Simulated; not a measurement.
# Hf4Cd2As4, a composed functional: a self-consistent calculation at fixed positions

Program: an electronic-structure code (development build), plane waves with its own PAW datasets. The cell is a known structure type with other elements put in, at an estimated volume, with no exact symmetry. It was generated, and needn't be a real material.

## Input

Lengths are in Å, energies in eV and positions fractional. Keys for the starting density, mixing and convergence are left out.

```yaml
crystal:
  lattice:
    - [4.15394864, -0.0003249, -0.00045961]
    - [2.07759043, -7.86764387, -0.00103709]
    - [0.0008063, -0.00074687, -7.28507002]
  atoms:
    - { symbol: Hf, position: [0.293617, 0.402899, 0.393578] }
    - { symbol: Hf, position: [0.718596, 0.593296, 0.896891] }
    - { symbol: Hf, position: [0.444778, 0.075375, 0.726846] }
    - { symbol: Hf, position: [0.527481, 0.932971, 0.233219] }
    - { symbol: Cd, position: [0.099128, 0.808246, 0.581624] }
    - { symbol: Cd, position: [0.914589, 0.19105, 0.079802] }
    - { symbol: As, position: [0.057575, 0.881077, 0.939053] }
    - { symbol: As, position: [0.94886, 0.119025, 0.432232] }
    - { symbol: As, position: [0.335006, 0.336597, 0.002517] }
    - { symbol: As, position: [0.660751, 0.650262, 0.508412] }
kpoints:
  mp_grid: { grid: [5, 3, 3], shift: [0.5, 0.5, 0.5] }
magnetization:
  spin_polarized: false
scf:
  occupations: { method: fermi_dirac }
  lower_state_search: "off"
hamiltonian:
  pseudopotentials: { kind: paw }
  xc: { exchange: rpw86, correlation: lda }
basis:
  ecutwfc: 420
```

## Result

- Free energy: -99918.2591 eV per cell, -9991.8259 eV per atom (its zero depends on the PAW datasets)
- Energy extrapolated to zero smearing: -99918.1063 eV per cell
- Valence electrons: 204
- k-points at the start of the run: 23
- Spin: not polarised

Electrons near each atom are the smooth valence density's integral over a sphere (radii in Å: Hf 1.40, Cd 1.40, As 1.40). The spheres may overlap, only waves up to 11 Å⁻¹ are summed, and the values aren't ionic charges.

| Atom | Electrons |
|---|---|
| Hf 1 | 23.74 |
| Hf 2 | 23.73 |
| Hf 3 | 23.82 |
| Hf 4 | 23.83 |
| Cd 5 | 19.07 |
| Cd 6 | 19.13 |
| As 7 | 14.21 |
| As 8 | 14.24 |
| As 9 | 14.38 |
| As 10 | 14.34 |

Long-wave Fourier components of the smooth valence density, as its integral over the cell times exp(-iG·r), in electrons:

| h k l | d, Å | Re | Im |
|---|---|---|---|
| 0 1 0 | 7.867 | 22.2 | -2.24 |
| 0 0 1 | 7.285 | -0.31 | -0.36 |
| 0 1 1 | 5.346 | -19.6 | -12.4 |
| 0 1 -1 | 5.345 | 19.5 | -10.1 |
| 1 1 0 | 4.016 | -17.0 | -4.11 |
| 1 0 0 | 4.016 | -12.3 | -4.84 |
| 0 2 0 | 3.934 | 9.16 | -1.82 |
| 0 0 2 | 3.643 | 26.3 | 17.0 |
| 1 1 1 | 3.518 | 2.17 | -16.6 |
| 1 0 1 | 3.517 | -0.06 | 19.8 |
| 1 1 -1 | 3.517 | -4.86 | -15.0 |
| 1 0 -1 | 3.517 | 5.40 | 17.8 |
| 0 2 1 | 3.462 | 31.9 | -2.30 |
| 0 2 -1 | 3.461 | -34.3 | 0.65 |

This state isn't known to be the ground state.
